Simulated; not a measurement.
# Bi2Ag2K4, PBE0: a self-consistent calculation at fixed positions

Program: an electronic-structure code (development build), plane waves with its own PAW datasets. The cell is a crystal's, with a point defect. It was generated, and needn't be a real material.

## Input

Lengths are in Å, energies in eV and positions fractional. Keys for the starting density, mixing and convergence are left out.

```yaml
crystal:
  lattice:
    - [5.390447, 4.311484, -0.029082]
    - [5.174411, -4.039248, -0.194651]
    - [0.134113, -0.125066, -6.403874]
  atoms:
    - { symbol: Bi, position: [0.230262, 0.758758, 0.755892] }
    - { symbol: Ag, position: [0.78097, 0.223247, 0.250617] }
    - { symbol: Bi, position: [0.489144, 0.505237, 0.006655] }
    - { symbol: Ag, position: [0.507096, 0.507115, 0.508636] }
    - { symbol: K, position: [0.703158, 0.94991, 0.719784] }
    - { symbol: K, position: [0.312616, 0.019655, 0.237897] }
    - { symbol: K, position: [0.969735, 0.668378, 0.25895] }
    - { symbol: K, position: [0.036472, 0.327471, 0.757567] }
kpoints:
  mp_grid: { grid: [2, 2, 2], shift: [0, 0, 0] }
magnetization:
  spin_polarized: false
scf:
  occupations: { method: fermi_dirac, width: 0.0367 }
hamiltonian:
  pseudopotentials: { kind: paw }
  xc: pbe0
basis:
  ecutwfc: 420
```

## Result

The hybrid ran on the mesh above. Its free energy and density were then corrected to a 3×3×3 mesh, by adding the change that a PBE run showed between the two meshes.

- Free energy: -46137.0473 eV per cell, -5767.1309 eV per atom (its zero depends on the PAW datasets)
- Valence electrons: 104
- k-points at the start of the run: 8
- Spin: not polarised

Electrons near each atom are the smooth valence density's integral over a sphere (radii in Å: Bi 1.40, Ag 1.40, K 1.40). The spheres may overlap, only waves up to 11 Å⁻¹ are summed, and the values aren't ionic charges.

| Atom | Electrons |
|---|---|
| Bi 1 | 13.07 |
| Ag 2 | 18.03 |
| Bi 3 | 12.97 |
| Ag 4 | 18.00 |
| K 5 | 7.83 |
| K 6 | 7.83 |
| K 7 | 7.83 |
| K 8 | 7.84 |

Long-wave Fourier components of the smooth valence density, as the integral over the cell of the density times exp(-iG·r), in electrons:

| h k l | d, Å | Re | Im |
|---|---|---|---|
| 1 0 0 | 6.715 | -15.5 | 3.98 |
| 0 0 1 | 6.396 | -4.88 | -4.12 |
| 0 1 0 | 6.378 | -19.0 | -1.67 |
| 1 1 0 | 5.273 | 40.3 | -0.97 |
| 0 1 1 | 4.653 | -14.2 | -3.55 |
| 1 0 -1 | 4.644 | -12.3 | -2.33 |
| 1 0 1 | 4.619 | 21.8 | -5.09 |
| 0 1 -1 | 4.391 | 21.6 | 1.61 |
| 1 -1 0 | 4.169 | -4.23 | 4.85 |
| 1 1 1 | 4.159 | -6.03 | -5.05 |
| 1 1 -1 | 3.984 | -2.04 | 4.82 |
| 1 -1 -1 | 3.560 | 10.2 | -6.46 |
| 1 -1 1 | 3.429 | -19.9 | 5.96 |
| 2 0 0 | 3.358 | 2.70 | 3.49 |

This state isn't known to be the ground state.
